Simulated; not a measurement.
# Sr2Ba2C2O6, a composed functional: a self-consistent calculation at fixed positions

Program: an electronic-structure code (development build), plane waves with its own PAW datasets. The cell is a known structure type with other elements put in, at an estimated volume. It was generated, and needn't be a real material.

## Input

Lengths are in Å, energies in eV and positions fractional. Keys for the starting density, mixing and convergence are left out.

```yaml
crystal:
  lattice:
    - [5.432009, 0.0, 0.0]
    - [-2.716004, 4.704259, 0.0]
    - [0.0, 0.0, 13.137977]
  atoms:
    - { symbol: Sr, position: [0.3333, 0.6667, 0.305] }
    - { symbol: Sr, position: [0.6666, 0.3333, 0.805] }
    - { symbol: Ba, position: [0.3333, 0.6667, 0.0] }
    - { symbol: Ba, position: [0.6666, 0.3333, 0.5] }
    - { symbol: C, position: [0.0, 0.0, 0.422] }
    - { symbol: C, position: [0.0, 0.0, 0.922] }
    - { symbol: O, position: [0.137, 0.863, 0.425] }
    - { symbol: O, position: [0.274, 0.137, 0.925] }
    - { symbol: O, position: [0.137, 0.274, 0.425] }
    - { symbol: O, position: [0.863, 0.137, 0.925] }
    - { symbol: O, position: [0.726, 0.863, 0.425] }
    - { symbol: O, position: [0.863, 0.726, 0.925] }
kpoints:
  mp_grid: { grid: [4, 4, 2], shift: [0.0, 0.0, 0.0] }
magnetization:
  spin_polarized: false
scf:
  occupations: { method: gaussian, width: 0.0374 }
  lower_state_search: "off"
hamiltonian:
  pseudopotentials: { kind: paw }
  xc:
    exchange: { pbe: { weight: 1.0, kappa: 1.227, mu: 0.1072 } }
    correlation: pbesol
basis:
  ecutwfc: 420
```

## Result

- Free energy: -22517.1152 eV per cell, -1876.4263 eV per atom (its zero depends on the PAW datasets)
- Energy extrapolated to zero smearing: -22517.1148 eV per cell
- Valence electrons: 84
- k-points at the start of the run: 14
- Spin: not polarised

Electrons near each atom are the smooth valence density's integral over a sphere (radii in Å: Sr 1.40, Ba 1.40, C 1.06, O 0.95). The spheres may overlap, only waves up to 11 Å⁻¹ are summed, and the values aren't ionic charges.

| Atom | Electrons |
|---|---|
| Sr 1 | 8.02 |
| Sr 2 | 8.02 |
| Ba 3 | 7.33 |
| Ba 4 | 7.33 |
| C 5 | 5.93 |
| C 6 | 5.93 |
| O 7 | 5.94 |
| O 8 | 5.94 |
| O 9 | 5.94 |
| O 10 | 5.94 |
| O 11 | 5.94 |
| O 12 | 5.94 |

Long-wave Fourier components of the smooth valence density, as its integral over the cell times exp(-iG·r), in electrons:

| h k l | d, Å | Re | Im |
|---|---|---|---|
| 0 0 2 | 6.569 | 26.3 | 43.3 |
| 0 1 0 | 4.704 | 5.25 | 0.00 |
| 1 0 0 | 4.704 | 5.24 | 0.00 |
| 1 -1 0 | 4.704 | 5.24 | 0.00 |
| 0 1 1 | 4.429 | 13.0 | 1.07 |
| 0 1 -1 | 4.429 | -13.0 | 1.07 |
| 1 0 1 | 4.429 | -13.0 | -1.07 |
| 1 0 -1 | 4.429 | 13.0 | -1.06 |
| 1 -1 1 | 4.429 | 13.0 | 1.07 |
| 1 -1 -1 | 4.429 | -13.0 | 1.06 |
| 0 1 2 | 3.825 | 9.25 | 9.79 |
| 0 1 -2 | 3.825 | 9.25 | -9.79 |
| 1 0 2 | 3.825 | 9.25 | 9.78 |
| 1 0 -2 | 3.825 | 9.25 | -9.79 |

This state isn't known to be the ground state.
